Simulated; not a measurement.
# Cl4Cr2, a composed functional: a self-consistent calculation at fixed positions

Program: an electronic-structure code (development build), plane waves with its own PAW datasets. The cell is disordered. It was generated, and needn't be a real material.

## Input

Lengths are in Å, energies in eV and positions fractional. Keys for the starting density, mixing and convergence are left out.

```yaml
crystal:
  lattice:
    - [4.920694, -0.803025, 0.196781]
    - [0.383055, 5.271016, 0.060383]
    - [1.037328, -0.569597, 5.737991]
  atoms:
    - { symbol: Cl, position: [0.136899, 0.149402, 0.093678] }
    - { symbol: Cl, position: [0.785556, 0.266532, 0.822678] }
    - { symbol: Cl, position: [0.00069, 0.666099, 0.509304] }
    - { symbol: Cl, position: [0.164139, 0.649287, 0.92067] }
    - { symbol: Cr, position: [0.353175, 0.16057, 0.536756] }
    - { symbol: Cr, position: [0.582368, 0.654719, 0.214637] }
kpoints:
  mp_grid: { grid: [4, 4, 3], shift: [0.5, 0.5, 0.5] }
magnetization:
  spin_polarized: false
scf:
  occupations: { method: cold, width: 0.0137 }
  lower_state_search: "off"
hamiltonian:
  pseudopotentials: { kind: paw }
  xc: { exchange: r2scan, correlation: pbe }
basis:
  ecutwfc: 500
```

## Result

- Free energy: -11091.3558 eV per cell, -1848.5593 eV per atom (its zero depends on the PAW datasets)
- Energy extrapolated to zero smearing: -11091.3557 eV per cell
- Valence electrons: 56
- k-points at the start of the run: 24
- Spin: not polarised

Electrons near each atom are the smooth valence density's integral over a sphere (radii in Å: Cl 1.28, Cr 1.40). The spheres may overlap, only waves up to 11 Å⁻¹ are summed, and the values aren't ionic charges.

| Atom | Electrons |
|---|---|
| Cl 1 | 6.11 |
| Cl 2 | 6.16 |
| Cl 3 | 6.13 |
| Cl 4 | 6.15 |
| Cr 5 | 12.35 |
| Cr 6 | 12.37 |

Long-wave Fourier components of the smooth valence density, as the integral over the cell of the density times exp(-iG·r), in electrons:

| h k l | d, Å | Re | Im |
|---|---|---|---|
| 0 0 1 | 5.695 | -2.31 | -3.91 |
| 0 1 0 | 5.257 | -3.77 | -0.93 |
| 1 0 0 | 4.844 | -3.94 | -7.00 |
| 1 0 1 | 4.180 | 7.44 | 13.2 |
| 0 1 -1 | 3.972 | -15.5 | 0.95 |
| 0 1 1 | 3.762 | 5.66 | 8.34 |
| 1 -1 0 | 3.701 | 6.18 | -7.67 |
| 1 -1 1 | 3.451 | 4.72 | -1.64 |
| 1 1 0 | 3.438 | -6.50 | -6.99 |
| 1 0 -1 | 3.339 | 1.38 | -2.63 |
| 1 1 1 | 3.118 | 1.14 | -5.20 |
| 0 0 2 | 2.847 | 4.00 | -5.81 |
| 1 -1 -1 | 2.843 | -6.75 | 25.8 |
| 1 1 -1 | 2.794 | 23.2 | -6.64 |

This state isn't known to be the ground state. Spin polarisation was switched off, and a magnetic state may lie much lower.
